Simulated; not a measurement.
# Cs2SnCl6, PBE with spin-orbit coupling: a self-consistent calculation at fixed positions

Program: an electronic-structure code (development build), plane waves with its own PAW datasets. The cell is strained, with displaced atoms. It was generated, and needn't be a real material.

## Input

Lengths are in Å, energies in eV and positions fractional. Keys for the starting density, mixing and convergence are left out.

```yaml
crystal:
  lattice:
    - [0.117863, 4.919094, 4.957702]
    - [5.088556, -0.102662, 5.178227]
    - [5.111308, 5.16237, -0.125414]
  atoms:
    - { symbol: Cs, position: [0.279002, 0.222292, 0.287598] }
    - { symbol: Cs, position: [0.7043, 0.774945, 0.730401] }
    - { symbol: Sn, position: [0.007158, 0.032356, 0.031105] }
    - { symbol: Cl, position: [0.717396, 0.211251, 0.24917] }
    - { symbol: Cl, position: [0.265024, 0.720409, 0.238853] }
    - { symbol: Cl, position: [0.26164, 0.799995, 0.747319] }
    - { symbol: Cl, position: [0.776021, 0.230937, 0.743932] }
    - { symbol: Cl, position: [0.247665, 0.266885, 0.698186] }
    - { symbol: Cl, position: [0.75548, 0.7195, 0.268979] }
kpoints:
  mp_grid: { grid: [3, 3, 3], shift: [0.0, 0.5, 0.5] }
magnetization:
  noncollinear: true
  spin_orbit: true
scf:
  occupations: { method: fermi_dirac }
hamiltonian:
  pseudopotentials: { kind: paw_fr }
  xc: pbe
basis:
  ecutwfc: 420
```

## Result

- Free energy: -23863.6832 eV per cell, -2651.5204 eV per atom (its zero depends on the PAW datasets)
- Energy extrapolated to zero smearing: -23863.6828 eV per cell
- Valence electrons: 74
- k-points at the start of the run: 14
- Spin: spinor wavefunctions, with every site's spin moment under 0.01 μB

Electrons near each atom are the smooth valence density's integral over a sphere (radii in Å: Cs 1.40, Sn 1.40, Cl 1.28). The spheres may overlap, only waves up to 11 Å⁻¹ are summed, and the values aren't ionic charges.

| Atom | Electrons |
|---|---|
| Cs 1 | 6.74 |
| Cs 2 | 6.72 |
| Sn 3 | 12.34 |
| Cl 4 | 6.43 |
| Cl 5 | 6.20 |
| Cl 6 | 6.21 |
| Cl 7 | 6.18 |
| Cl 8 | 6.20 |
| Cl 9 | 6.17 |

Long-wave Fourier components of the smooth valence density, as the integral over the cell of the density times exp(-iG·r), in electrons:

| h k l | d, Å | Re | Im |
|---|---|---|---|
| 0 0 1 | 6.021 | 6.60 | -2.18 |
| 0 1 0 | 5.984 | 14.7 | -2.35 |
| 1 1 1 | 5.830 | 20.4 | -4.07 |
| 1 0 0 | 5.651 | 7.58 | -0.75 |
| 1 1 0 | 5.121 | 8.97 | -3.25 |
| 1 0 1 | 5.082 | 10.5 | 0.08 |
| 0 1 1 | 5.039 | 9.65 | 0.49 |
| 0 1 -1 | 3.736 | 8.48 | -0.34 |
| 1 1 2 | 3.631 | 6.39 | -5.49 |
| 1 2 1 | 3.628 | 8.78 | -5.09 |
| 1 0 -1 | 3.556 | 8.31 | 1.21 |
| 1 -1 0 | 3.528 | 7.95 | 2.84 |
| 2 1 1 | 3.490 | 5.29 | -3.76 |
| 1 2 0 | 3.150 | 13.0 | -3.71 |

This state isn't known to be the ground state.
